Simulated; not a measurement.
# LiSbF6C2HgN2S2, r2SCAN: a self-consistent calculation at fixed positions

Program: an electronic-structure code (development build), plane waves with its own PAW datasets. The cell is a stack of two films. It was generated, and needn't be a real material.

## Input

Lengths are in Å, energies in eV and positions fractional. Keys for the starting density, mixing and convergence are left out.

```yaml
crystal:
  lattice:
    - [5.502024, 0.015844, 0.005398]
    - [-1.866634, -4.392674, -0.023714]
    - [0.01054, 0.057977, 11.084499]
  atoms:
    - { symbol: Li, position: [0.407264, 0.96017, 0.250958] }
    - { symbol: Sb, position: [0.050345, 0.253498, 0.053595] }
    - { symbol: F, position: [0.151995, 0.262118, 0.209213] }
    - { symbol: F, position: [0.279196, 0.713693, 0.053925] }
    - { symbol: F, position: [0.053073, 0.592177, 0.357128] }
    - { symbol: F, position: [0.65386, 0.680167, 0.279897] }
    - { symbol: F, position: [0.823495, 0.856518, 0.032897] }
    - { symbol: F, position: [0.775395, 0.315828, 0.123384] }
    - { symbol: C, position: [0.74675, 0.931605, 0.760859] }
    - { symbol: C, position: [0.673868, 0.392431, 0.464687] }
    - { symbol: Hg, position: [0.256364, 0.664828, 0.889927] }
    - { symbol: "N", position: [0.978208, 0.053049, 0.797205] }
    - { symbol: "N", position: [0.59536, 0.362436, 0.984971] }
    - { symbol: S, position: [0.46212, 0.764833, 0.725239] }
    - { symbol: S, position: [0.9299, 0.521746, 0.535277] }
kpoints:
  mp_grid: { grid: [4, 4, 2], shift: [0.5, 0.0, 0.0] }
magnetization:
  spin_polarized: false
scf:
  occupations: { method: fermi_dirac, width: 0.0116 }
  lower_state_search: "off"
hamiltonian:
  pseudopotentials: { kind: paw }
  xc: r2scan
basis:
  ecutwfc: 500
```

## Result

- Free energy: -28456.6275 eV per cell, -1897.1085 eV per atom (its zero depends on the PAW datasets)
- Energy extrapolated to zero smearing: -28456.6216 eV per cell
- Valence electrons: 110
- k-points at the start of the run: 16
- Spin: not polarised

Electrons near each atom are the smooth valence density's integral over a sphere (radii in Å: Li 1.40, Sb 1.40, F 0.96, C 1.06, Hg 1.40, N 1.02, S 1.32). The spheres may overlap, only waves up to 11 Å⁻¹ are summed, and the values aren't ionic charges.

| Atom | Electrons |
|---|---|
| Li 1 | 2.27 |
| Sb 2 | 14.25 |
| F 3 | 6.80 |
| F 4 | 6.90 |
| F 5 | 6.59 |
| F 6 | 6.57 |
| F 7 | 6.80 |
| F 8 | 6.77 |
| C 9 | 4.86 |
| C 10 | 3.71 |
| Hg 11 | 19.22 |
| N 12 | 5.12 |
| N 13 | 4.21 |
| S 14 | 6.27 |
| S 15 | 5.73 |

Long-wave Fourier components of the smooth valence density, as its integral over the cell times exp(-iG·r), in electrons:

| h k l | d, Å | Re | Im |
|---|---|---|---|
| 0 0 1 | 11.084 | 38.7 | -7.92 |
| 0 0 2 | 5.542 | 8.25 | 3.73 |
| 1 0 0 | 5.058 | 16.2 | -7.74 |
| 1 0 -1 | 4.605 | -1.03 | -7.09 |
| 1 0 1 | 4.597 | 13.5 | -20.7 |
| 0 1 0 | 4.387 | -16.5 | 10.5 |
| 1 -1 0 | 4.242 | -11.8 | 23.1 |
| 0 1 -1 | 4.093 | 16.1 | -8.75 |
| 0 1 1 | 4.065 | -11.1 | 6.86 |
| 1 -1 1 | 3.973 | -7.82 | 15.4 |
| 1 -1 -1 | 3.952 | 4.97 | 26.4 |
| 1 0 -2 | 3.740 | -4.47 | 4.11 |
| 1 0 2 | 3.732 | 20.7 | -4.87 |
| 0 0 3 | 3.695 | 3.87 | -6.50 |

This state isn't known to be the ground state.
